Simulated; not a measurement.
# Tm2Co4Ge4, PBE: a self-consistent calculation at fixed positions

Program: an electronic-structure code (development build), plane waves with its own PAW datasets. The cell is a known structure type with other elements put in, at an estimated volume. It was generated, and needn't be a real material.

## Input

Lengths are in Å, energies in eV and positions fractional. Keys for the starting density, mixing and convergence are left out.

```yaml
crystal:
  lattice:
    - [2.00080558, 6.00241673, -4.98797997]
    - [4.00161116, 0.0, 0.0]
    - [-2.00080558, 2.00080558, 4.98797997]
  atoms:
    - { symbol: Tm, position: [0.0, 0.0, 0.0] }
    - { symbol: Tm, position: [0.5, 0.0, 0.5] }
    - { symbol: Co, position: [0.125, 0.25, 0.625] }
    - { symbol: Co, position: [0.625, 0.25, 0.125] }
    - { symbol: Co, position: [0.375, 0.75, 0.875] }
    - { symbol: Co, position: [0.875, 0.75, 0.375] }
    - { symbol: Ge, position: [0.3125, 0.375, 0.0625] }
    - { symbol: Ge, position: [0.8125, 0.375, 0.5625] }
    - { symbol: Ge, position: [0.1875, 0.625, 0.4375] }
    - { symbol: Ge, position: [0.6875, 0.625, 0.9375] }
kpoints:
  mp_grid: { grid: [3, 5, 4], shift: [0.0, 0.0, 0.5] }
magnetization:
  spin_polarized: true
scf:
  occupations: { method: fermi_dirac }
hamiltonian:
  pseudopotentials: { kind: paw }
  xc: pbe
basis:
  ecutwfc: 420
```

## Result

- Free energy: -63513.2494 eV per cell, -6351.3249 eV per atom (its zero depends on the PAW datasets)
- Energy extrapolated to zero smearing: -63512.9612 eV per cell
- Valence electrons: 170
- k-points at the start of the run: 30
- Spin: collinear
- Total spin moment of the cell: about 2.9 μB

Electrons near each atom are the smooth valence density's integral over a sphere (radii in Å: Tm 1.40, Co 1.39, Ge 1.40). The spheres may overlap, only waves up to 11 Å⁻¹ are summed, and the values aren't ionic charges. The spin moments are the program's own, from other spheres that don't overlap.

| Atom | Electrons | Spin moment, μB |
|---|---|---|
| Tm 1 | 20.85 | 1.41 |
| Tm 2 | 20.85 | 1.41 |
| Co 3 | 16.77 | 0.01 |
| Co 4 | 16.77 | 0.01 |
| Co 5 | 16.77 | 0.01 |
| Co 6 | 16.77 | 0.01 |
| Ge 7 | 13.33 | 0.00 |
| Ge 8 | 13.33 | 0.00 |
| Ge 9 | 13.33 | 0.00 |
| Ge 10 | 13.33 | 0.00 |

Long-wave Fourier components of the smooth valence density, as its integral over the cell times exp(-iG·r), in electrons:

| h k l | d, Å | Re | Im |
|---|---|---|---|
| 1 0 -1 | 4.988 | -21.5 | 0.00 |
| 0 1 0 | 3.714 | 4.57 | 0.00 |
| 1 1 -1 | 3.714 | 4.57 | 0.00 |
| 1 0 1 | 3.714 | 4.57 | 0.00 |
| 2 0 0 | 3.714 | 4.57 | 0.00 |
| 1 -1 1 | 2.830 | 18.8 | 0.00 |
| 2 1 0 | 2.830 | 18.8 | 0.00 |
| 1 -1 -1 | 2.558 | 53.2 | 0.00 |
| 2 1 -2 | 2.558 | 53.2 | 0.00 |
| 0 0 2 | 2.558 | 53.2 | 0.00 |
| 3 0 -1 | 2.558 | 53.2 | 0.00 |
| 2 0 -2 | 2.494 | 38.3 | 0.00 |
| 0 1 -2 | 2.461 | 72.4 | 0.00 |
| 1 1 1 | 2.461 | 72.4 | 0.00 |

This state isn't known to be the ground state. An open f shell has many self-consistent states, and a run often ends in a higher one.
